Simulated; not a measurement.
# Se2TiCr, PBE with spin-orbit coupling: a self-consistent calculation at fixed positions

Program: an electronic-structure code (development build), plane waves with its own PAW datasets. The cell is a known structure type with other elements put in, then strained and with its atoms displaced. It was generated, and needn't be a real material.

## Input

Lengths are in Å, energies in eV and positions fractional. Keys for the starting density, mixing and convergence are left out.

```yaml
crystal:
  lattice:
    - [3.62403, -0.00441, -0.034566]
    - [-1.815834, 3.13558, -0.044826]
    - [-1.877529, 0.913377, 6.596916]
  atoms:
    - { symbol: Se, position: [0.303024, 0.74895, 0.792732] }
    - { symbol: Se, position: [0.722747, 0.223497, 0.190623] }
    - { symbol: Ti, position: [0.489755, 0.52326, 0.491517], spin: 1, spin_axis: [0.97445, -0.22457, -0.00401] }
    - { symbol: Cr, position: [0.968335, 0.996444, 0.006792], spin: 3, spin_axis: [0.97445, -0.22457, -0.00401] }
kpoints:
  mp_grid: { grid: [6, 6, 3], shift: [0.5, 0.0, 0.0] }
magnetization:
  noncollinear: true
  spin_orbit: true
scf:
  occupations: { method: fermi_dirac }
hamiltonian:
  pseudopotentials: { kind: paw_fr }
  xc: pbe
basis:
  ecutwfc: 420
```

## Result

- Free energy: -16816.9704 eV per cell, -4204.2426 eV per atom (its zero depends on the PAW datasets)
- Energy extrapolated to zero smearing: -16816.9039 eV per cell
- Valence electrons: 58
- k-points at the start of the run: 108
- Spin: spinor wavefunctions
- Total spin moment of the cell: about (4.8, -1.1, 0.0) μB

Electrons near each atom are the smooth valence density's integral over a sphere (radii in Å: Se 1.40, Ti 1.40, Cr 1.40). The spheres may overlap, only waves up to 11 Å⁻¹ are summed, and the values aren't ionic charges. The spin moments are the program's own, under a smooth weight round each atom that overlaps its neighbours', so an atom can show some of a neighbour's spin and they needn't add up to the total.

| Atom | Electrons | Spin moment (x, y, z), μB |
|---|---|---|
| Se 1 | 15.24 | 0.05, -0.01, 0.00 |
| Se 2 | 15.36 | 0.08, -0.02, 0.00 |
| Ti 3 | 10.55 | 1.09, -0.25, 0.00 |
| Cr 4 | 13.68 | 2.75, -0.64, -0.01 |

Long-wave Fourier components of the smooth valence density, as its integral over the cell times exp(-iG·r), in electrons:

| h k l | d, Å | Re | Im |
|---|---|---|---|
| 0 0 1 | 6.596 | 11.3 | -0.61 |
| 0 0 2 | 3.298 | -0.74 | -1.96 |
| 0 1 0 | 3.112 | 4.03 | 1.46 |
| 1 -1 -1 | 3.100 | -1.19 | 1.64 |
| 1 0 0 | 3.076 | -3.53 | 1.88 |
| 1 0 -1 | 3.018 | -5.15 | 5.31 |
| 1 -1 0 | 2.996 | -4.79 | 6.84 |
| 0 1 1 | 2.952 | -3.18 | -3.65 |
| 0 1 -1 | 2.695 | 34.9 | -0.08 |
| 1 -1 -2 | 2.647 | 32.0 | -1.82 |
| 1 0 1 | 2.603 | 31.3 | 1.63 |
| 1 0 -2 | 2.501 | -5.44 | 3.94 |
| 1 -1 1 | 2.464 | -6.72 | 0.55 |
| 0 1 2 | 2.409 | -10.1 | -2.60 |

This state isn't known to be the ground state.
